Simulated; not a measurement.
# Bi2Fe2F6O6Ba2MoCo, PBE: a self-consistent calculation at fixed positions

Program: an electronic-structure code (development build), plane waves with its own PAW datasets. The cell is a stack of two films. It was generated, and needn't be a real material.

## Input

Lengths are in Å, energies in eV and positions fractional. Keys for the starting density, mixing and convergence are left out.

```yaml
crystal:
  lattice:
    - [5.606154, 0.007688, -0.000637]
    - [-0.00773, -5.680961, -0.005657]
    - [-0.000932, 0.008232, 8.297122]
  atoms:
    - { symbol: Bi, position: [0.769714, 0.624386, 0.320958] }
    - { symbol: Bi, position: [0.265658, 0.09197, 0.36018] }
    - { symbol: Fe, position: [0.716871, 0.003668, 0.142187] }
    - { symbol: Fe, position: [0.178842, 0.499904, 0.112387] }
    - { symbol: F, position: [0.980379, 0.316019, 0.202154] }
    - { symbol: F, position: [0.447931, 0.240702, 0.088407] }
    - { symbol: F, position: [0.289037, 0.541168, 0.373747] }
    - { symbol: F, position: [0.008679, 0.793512, 0.176518] }
    - { symbol: F, position: [0.581522, 0.703659, 0.119419] }
    - { symbol: F, position: [0.653196, 0.967967, 0.402367] }
    - { symbol: O, position: [0.995951, 0.789918, 0.622527] }
    - { symbol: O, position: [0.74544, 0.066674, 0.846623] }
    - { symbol: O, position: [0.474024, 0.317491, 0.616315] }
    - { symbol: O, position: [0.241855, 0.610963, 0.847174] }
    - { symbol: O, position: [0.966962, 0.315307, 0.628233] }
    - { symbol: O, position: [0.492068, 0.821001, 0.628439] }
    - { symbol: Ba, position: [0.27904, 0.034998, 0.845299] }
    - { symbol: Ba, position: [0.724992, 0.555267, 0.867021] }
    - { symbol: Mo, position: [0.228389, 0.541243, 0.601117] }
    - { symbol: Co, position: [0.740168, 0.065289, 0.62809] }
kpoints:
  mp_grid: { grid: [3, 3, 2], shift: [0.5, 0.0, 0.0] }
magnetization:
  spin_polarized: false
scf:
  occupations: { method: fermi_dirac }
  lower_state_search: "off"
hamiltonian:
  pseudopotentials: { kind: paw }
  xc: pbe
basis:
  ecutwfc: 420
```

## Result

- Free energy: -63982.1694 eV per cell, -3199.1085 eV per atom (its zero depends on the PAW datasets)
- Energy extrapolated to zero smearing: -63981.8926 eV per cell
- Valence electrons: 191
- k-points at the start of the run: 10
- Spin: not polarised

Electrons near each atom are the smooth valence density's integral over a sphere (radii in Å: Bi 1.40, Fe 1.40, F 0.96, O 0.95, Ba 1.40, Mo 1.40, Co 1.39). The spheres may overlap, only waves up to 11 Å⁻¹ are summed, and the values aren't ionic charges.

| Atom | Electrons |
|---|---|
| Bi 1 | 12.95 |
| Bi 2 | 12.64 |
| Fe 3 | 15.85 |
| Fe 4 | 16.32 |
| F 5 | 6.83 |
| F 6 | 6.72 |
| F 7 | 6.78 |
| F 8 | 6.80 |
| F 9 | 6.84 |
| F 10 | 6.77 |
| O 11 | 5.64 |
| O 12 | 5.63 |
| O 13 | 5.69 |
| O 14 | 5.64 |
| O 15 | 5.66 |
| O 16 | 5.64 |
| Ba 17 | 7.52 |
| Ba 18 | 7.44 |
| Mo 19 | 13.39 |
| Co 20 | 17.37 |

Long-wave Fourier components of the smooth valence density, as its integral over the cell times exp(-iG·r), in electrons:

| h k l | d, Å | Re | Im |
|---|---|---|---|
| 0 0 1 | 8.297 | -8.76 | -15.0 |
| 0 1 0 | 5.681 | 2.81 | 3.72 |
| 1 0 0 | 5.606 | -2.43 | 5.74 |
| 0 1 -1 | 4.692 | -12.3 | -4.13 |
| 0 1 1 | 4.683 | -1.37 | 6.86 |
| 1 0 -1 | 4.646 | 0.99 | 5.45 |
| 1 0 1 | 4.645 | 0.63 | -3.95 |
| 0 0 2 | 4.149 | -16.3 | -39.6 |
| 1 -1 0 | 3.996 | -10.5 | 36.3 |
| 1 1 0 | 3.985 | -19.6 | 41.5 |
| 1 -1 1 | 3.602 | -1.86 | -15.0 |
| 1 -1 -1 | 3.598 | 3.72 | 11.7 |
| 1 1 -1 | 3.594 | 0.91 | -23.1 |
| 1 1 1 | 3.590 | -5.86 | 25.0 |

This state isn't known to be the ground state.
